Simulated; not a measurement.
# Ga4Cl8H4, a composed functional: a self-consistent calculation at fixed positions

Program: an electronic-structure code (development build), plane waves with its own PAW datasets. The cell is a slab in vacuum. It was generated, and needn't be a real material.

## Input

Lengths are in Å, energies in eV and positions fractional. Keys for the starting density, mixing and convergence are left out.

```yaml
crystal:
  lattice:
    - [11.389179, 0.0, 0.0]
    - [-5.524567, -10.849813, 0.0]
    - [0.0, 0.0, 10.483292]
  atoms:
    - { symbol: Ga, position: [0.722004, 0.331381, 0.250605] }
    - { symbol: Ga, position: [0.350248, 0.976882, 0.258326] }
    - { symbol: Ga, position: [0.746029, 0.554572, 0.048581] }
    - { symbol: Ga, position: [0.123607, 0.910413, 0.036364] }
    - { symbol: Cl, position: [0.08015, 0.392198, 0.065846] }
    - { symbol: Cl, position: [0.542874, 0.012558, 0.185406] }
    - { symbol: Cl, position: [0.396579, 0.484482, 0.25135] }
    - { symbol: Cl, position: [0.925522, 0.862449, 0.128338] }
    - { symbol: Cl, position: [0.83339, 0.550754, 0.256673] }
    - { symbol: Cl, position: [0.200706, 0.792968, 0.177024] }
    - { symbol: Cl, position: [0.631736, 0.338942, 0.051362] }
    - { symbol: Cl, position: [0.287766, 0.110842, 0.140061] }
    - { symbol: H, position: [0.819681, 0.28933, 0.254094] }
    - { symbol: H, position: [0.866451, 0.106335, 0.103873] }
    - { symbol: H, position: [0.657642, 0.612666, 0.057307] }
    - { symbol: H, position: [0.609751, 0.779812, 0.205734] }
kpoints:
  mp_grid: { grid: [2, 2, 1], shift: [0.0, 0.0, 0.0] }
magnetization:
  spin_polarized: false
scf:
  occupations: { method: fermi_dirac }
  lower_state_search: "off"
hamiltonian:
  pseudopotentials: { kind: paw }
  xc: { exchange: { rpbe: 0.15, pbe: 0.85 }, correlation: pbe }
basis:
  ecutwfc: 420
```

## Result

- Free energy: -23836.1822 eV per cell, -1489.7614 eV per atom (its zero depends on the PAW datasets)
- Energy extrapolated to zero smearing: -23835.8990 eV per cell
- Valence electrons: 112
- k-points at the start of the run: 4
- Spin: not polarised

Electrons near each atom are the smooth valence density's integral over a sphere (radii in Å: Ga 1.40, Cl 1.28, H 0.66). The spheres may overlap, only waves up to 11 Å⁻¹ are summed, and the values aren't ionic charges.

| Atom | Electrons |
|---|---|
| Ga 1 | 12.03 |
| Ga 2 | 12.00 |
| Ga 3 | 11.98 |
| Ga 4 | 11.78 |
| Cl 5 | 5.95 |
| Cl 6 | 6.19 |
| Cl 7 | 5.96 |
| Cl 8 | 6.16 |
| Cl 9 | 6.18 |
| Cl 10 | 6.19 |
| Cl 11 | 6.20 |
| Cl 12 | 6.14 |
| H 13 | 0.70 |
| H 14 | 0.41 |
| H 15 | 0.66 |
| H 16 | 0.41 |

Long-wave Fourier components of the smooth valence density, as its integral over the cell times exp(-iG·r), in electrons:

| h k l | d, Å | Re | Im |
|---|---|---|---|
| 0 1 0 | 10.850 | 1.00 | 0.09 |
| 0 0 1 | 10.483 | 51.6 | -74.2 |
| 1 0 0 | 10.149 | -1.69 | 3.88 |
| 1 -1 0 | 10.019 | -13.1 | -51.8 |
| 0 1 1 | 7.539 | -2.42 | 1.23 |
| 0 1 -1 | 7.539 | 3.05 | 8.20 |
| 1 0 1 | 7.292 | 11.8 | 11.7 |
| 1 0 -1 | 7.292 | 9.41 | -6.81 |
| 1 -1 1 | 7.243 | -25.4 | -10.1 |
| 1 -1 -1 | 7.243 | 36.1 | -43.7 |
| 1 1 0 | 6.149 | 10.7 | -24.3 |
| 1 -2 0 | 6.063 | -15.5 | -18.7 |
| 2 -1 0 | 5.694 | 17.9 | -1.77 |
| 0 2 0 | 5.425 | 27.0 | 25.4 |

This state isn't known to be the ground state.
